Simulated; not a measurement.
# Dy2Ru2As2O2, PBE: a self-consistent calculation at fixed positions

Program: an electronic-structure code (development build), plane waves with its own PAW datasets. The cell is strained, with displaced atoms. It was generated, and needn't be a real material.

## Input

Lengths are in Å, energies in eV and positions fractional. Keys for the starting density, mixing and convergence are left out.

```yaml
crystal:
  lattice:
    - [4.123705, -0.124245, -0.106328]
    - [-0.123862, 3.822543, 0.115119]
    - [-0.211709, 0.229923, 8.119401]
  atoms:
    - { symbol: Dy, position: [0.243156, 0.253345, 0.127614] }
    - { symbol: Dy, position: [0.754059, 0.739357, 0.863137] }
    - { symbol: Ru, position: [0.760507, 0.252485, 0.501186] }
    - { symbol: Ru, position: [0.244608, 0.747062, 0.498059] }
    - { symbol: As, position: [0.245226, 0.253736, 0.672427] }
    - { symbol: As, position: [0.749089, 0.754652, 0.3353] }
    - { symbol: O, position: [0.741601, 0.26258, 0.991743] }
    - { symbol: O, position: [0.251907, 0.752453, 0.009041] }
kpoints:
  mp_grid: { grid: [5, 5, 3], shift: [0.0, 0.0, 0.0] }
magnetization:
  spin_polarized: false
scf:
  occupations: { method: fermi_dirac }
  lower_state_search: "off"
hamiltonian:
  pseudopotentials: { kind: paw }
  xc: pbe
basis:
  ecutwfc: 420
```

## Result

- Free energy: -43815.9316 eV per cell, -5476.9915 eV per atom (its zero depends on the PAW datasets)
- Energy extrapolated to zero smearing: -43815.1901 eV per cell
- Valence electrons: 114
- k-points at the start of the run: 38
- Spin: not polarised

Electrons near each atom are the smooth valence density's integral over a sphere (radii in Å: Dy 1.40, Ru 1.40, As 1.40, O 0.95). The spheres may overlap, only waves up to 11 Å⁻¹ are summed, and the values aren't ionic charges.

| Atom | Electrons |
|---|---|
| Dy 1 | 18.10 |
| Dy 2 | 18.10 |
| Ru 3 | 15.52 |
| Ru 4 | 15.50 |
| As 5 | 14.58 |
| As 6 | 14.65 |
| O 7 | 5.73 |
| O 8 | 5.73 |

Long-wave Fourier components of the smooth valence density, as its integral over the cell times exp(-iG·r), in electrons:

| h k l | d, Å | Re | Im |
|---|---|---|---|
| 0 0 1 | 8.101 | -6.96 | 0.96 |
| 1 0 0 | 4.114 | 2.20 | -0.01 |
| 0 0 2 | 4.051 | 19.3 | 0.49 |
| 0 1 0 | 3.813 | -1.93 | -0.01 |
| 1 0 -1 | 3.743 | 1.38 | -1.27 |
| 1 0 1 | 3.597 | -3.15 | -0.90 |
| 0 1 1 | 3.527 | -1.45 | -2.10 |
| 0 1 -1 | 3.378 | -0.15 | -0.04 |
| 1 0 -2 | 2.960 | 43.0 | -0.11 |
| 1 -1 0 | 2.884 | 16.6 | 0.26 |
| 0 1 2 | 2.857 | -40.7 | -0.76 |
| 1 0 2 | 2.818 | -40.6 | -1.14 |
| 1 -1 -1 | 2.786 | 15.0 | -2.25 |
| 1 1 0 | 2.716 | -16.3 | -1.07 |

This state isn't known to be the ground state.
